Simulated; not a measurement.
# F8Hg2S2, PBE: a self-consistent calculation at fixed positions

Program: an electronic-structure code (development build), plane waves with its own PAW datasets. The cell is a known structure type with other elements put in, at an estimated volume. It was generated, and needn't be a real material.

## Input

Lengths are in Å, energies in eV and positions fractional. Keys for the starting density, mixing and convergence are left out.

```yaml
crystal:
  lattice:
    - [5.005057, 0.0, 0.0]
    - [0.0, 5.042712, 0.0]
    - [0.0, 0.0, 6.883653]
  atoms:
    - { symbol: F, position: [0.7, 0.062, 0.0] }
    - { symbol: F, position: [0.3, 0.562, 0.5] }
    - { symbol: F, position: [0.363, 0.682, 0.0] }
    - { symbol: F, position: [0.637, 0.182, 0.5] }
    - { symbol: F, position: [0.812, 0.655, 0.19] }
    - { symbol: F, position: [0.812, 0.655, 0.81] }
    - { symbol: F, position: [0.188, 0.155, 0.69] }
    - { symbol: F, position: [0.188, 0.155, 0.31] }
    - { symbol: Hg, position: [0.172, 0.25, 0.0] }
    - { symbol: Hg, position: [0.828, 0.75, 0.5] }
    - { symbol: S, position: [0.674, 0.75, 0.0] }
    - { symbol: S, position: [0.326, 0.25, 0.5] }
kpoints:
  mp_grid: { grid: [4, 4, 3], shift: [0.0, 0.5, 0.0] }
magnetization:
  spin_polarized: false
scf:
  occupations: { method: fermi_dirac }
  lower_state_search: "off"
hamiltonian:
  pseudopotentials: { kind: paw }
  xc: pbe
total_charge: -2
basis:
  ecutwfc: 420
```

## Result

- Free energy: -35855.0024 eV per cell, -2987.9169 eV per atom (its zero depends on the PAW datasets)
- Energy extrapolated to zero smearing: -35854.8991 eV per cell
- Valence electrons: 110
- k-points at the start of the run: 12
- Spin: not polarised

Electrons near each atom are the smooth valence density's integral over a sphere (radii in Å: F 0.96, Hg 1.40, S 1.32). The spheres may overlap, only waves up to 11 Å⁻¹ are summed, and the values aren't ionic charges.

| Atom | Electrons |
|---|---|
| F 1 | 6.88 |
| F 2 | 6.88 |
| F 3 | 6.88 |
| F 4 | 6.88 |
| F 5 | 6.93 |
| F 6 | 6.93 |
| F 7 | 6.93 |
| F 8 | 6.93 |
| Hg 9 | 18.90 |
| Hg 10 | 18.90 |
| S 11 | 9.01 |
| S 12 | 9.01 |

Long-wave Fourier components of the smooth valence density, as its integral over the cell times exp(-iG·r), in electrons:

| h k l | d, Å | Re | Im |
|---|---|---|---|
| 1 0 0 | 5.005 | 9.37 | 0.00 |
| 0 1 1 | 4.068 | 1.02 | -9.92 |
| 0 1 -1 | 4.068 | 1.02 | -9.92 |
| 1 0 1 | 4.048 | 0.00 | -10.2 |
| 1 0 -1 | 4.048 | 0.00 | -10.2 |
| 1 1 0 | 3.552 | -36.0 | 1.64 |
| 1 -1 0 | 3.552 | 36.0 | 1.64 |
| 0 0 2 | 3.442 | 40.4 | 0.00 |
| 1 1 1 | 3.157 | -1.85 | -17.5 |
| 1 1 -1 | 3.157 | -1.85 | -17.5 |
| 1 -1 1 | 3.157 | -1.85 | 17.5 |
| 1 -1 -1 | 3.157 | -1.85 | 17.5 |
| 1 0 2 | 2.836 | -6.72 | 0.00 |
| 1 0 -2 | 2.836 | -6.72 | 0.00 |

This state isn't known to be the ground state.
